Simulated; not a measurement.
# La2Fe2Ga2O2, r2SCAN +U: a self-consistent calculation at fixed positions

Program: an electronic-structure code (development build), plane waves with its own PAW datasets. The cell is a known structure type with other elements put in, at an estimated volume. It was generated, and needn't be a real material.

## Input

Lengths are in Å, energies in eV and positions fractional. Keys for the starting density, mixing and convergence are left out.

```yaml
crystal:
  lattice:
    - [3.99243943, 0.0, 0.0]
    - [0.0, 3.99243943, 0.0]
    - [0.0, 0.0, 8.64799511]
  atoms:
    - { symbol: La, position: [0.25, 0.25, 0.14154], spin: 0.0 }
    - { symbol: La, position: [0.75, 0.75, 0.85846], spin: 0.0 }
    - { symbol: Fe, position: [0.75, 0.25, 0.5], spin: 4.0 }
    - { symbol: Fe, position: [0.25, 0.75, 0.5], spin: 4.0 }
    - { symbol: Ga, position: [0.25, 0.25, 0.6512], spin: 0.0 }
    - { symbol: Ga, position: [0.75, 0.75, 0.3488], spin: 0.0 }
    - { symbol: O, position: [0.75, 0.25, 0.0], spin: 0.0 }
    - { symbol: O, position: [0.25, 0.75, 0.0], spin: 0.0 }
kpoints:
  mp_grid: { grid: [5, 5, 2], shift: [0.0, 0.0, 0.5] }
magnetization:
  spin_polarized: true
scf:
  occupations: { method: fermi_dirac, width: 0.0128 }
hamiltonian:
  pseudopotentials: { kind: paw }
  xc: r2scan
  hubbard:
    projectors: all-electron-ortho-atomic
    sites: [{ species: Fe, l: d, u_eff: 4.28 }]
total_charge: -1
basis:
  ecutwfc: 500
```

## Result

- Free energy: -30209.2289 eV per cell, -3776.1536 eV per atom (its zero depends on the PAW datasets)
- Energy extrapolated to zero smearing: -30209.2280 eV per cell
- Valence electrons: 93
- k-points at the start of the run: 25 (the crystal's symmetry wasn't imposed)
- Spin: collinear
- Total spin moment of the cell: about 4.9 μB

Electrons near each atom are the smooth valence density's integral over a sphere (radii in Å: La 1.40, Fe 1.40, Ga 1.40, O 0.95). The spheres may overlap, only waves up to 11 Å⁻¹ are summed, and the values aren't ionic charges. The spin moments are the program's own, from other spheres that don't overlap.

| Atom | Electrons | Spin moment, μB |
|---|---|---|
| La 1 | 8.42 | -0.02 |
| La 2 | 8.42 | -0.02 |
| Fe 3 | 15.73 | 2.74 |
| Fe 4 | 15.73 | 2.74 |
| Ga 5 | 12.50 | -0.11 |
| Ga 6 | 12.50 | -0.11 |
| O 7 | 5.80 | -0.01 |
| O 8 | 5.80 | -0.01 |

Long-wave Fourier components of the smooth valence density, as its integral over the cell times exp(-iG·r), in electrons:

| h k l | d, Å | Re | Im |
|---|---|---|---|
| 0 0 1 | 8.648 | -21.3 | 0.00 |
| 0 0 2 | 4.324 | 27.9 | 0.00 |
| 0 1 0 | 3.992 | 0.02 | 0.00 |
| 0 1 1 | 3.625 | 8.07 | 0.00 |
| 0 1 -1 | 3.625 | -8.15 | 0.00 |
| 1 0 1 | 3.625 | 8.08 | 0.00 |
| 1 0 -1 | 3.625 | -8.08 | 0.00 |
| 0 1 2 | 2.933 | -24.6 | 0.00 |
| 0 1 -2 | 2.933 | 24.7 | 0.00 |
| 1 0 2 | 2.933 | -24.6 | 0.00 |
| 1 0 -2 | 2.933 | 24.6 | 0.00 |
| 0 0 3 | 2.883 | -3.01 | 0.00 |
| 1 1 0 | 2.823 | 5.97 | 0.00 |
| 1 -1 0 | 2.823 | -5.97 | 0.00 |

This state isn't known to be the ground state.
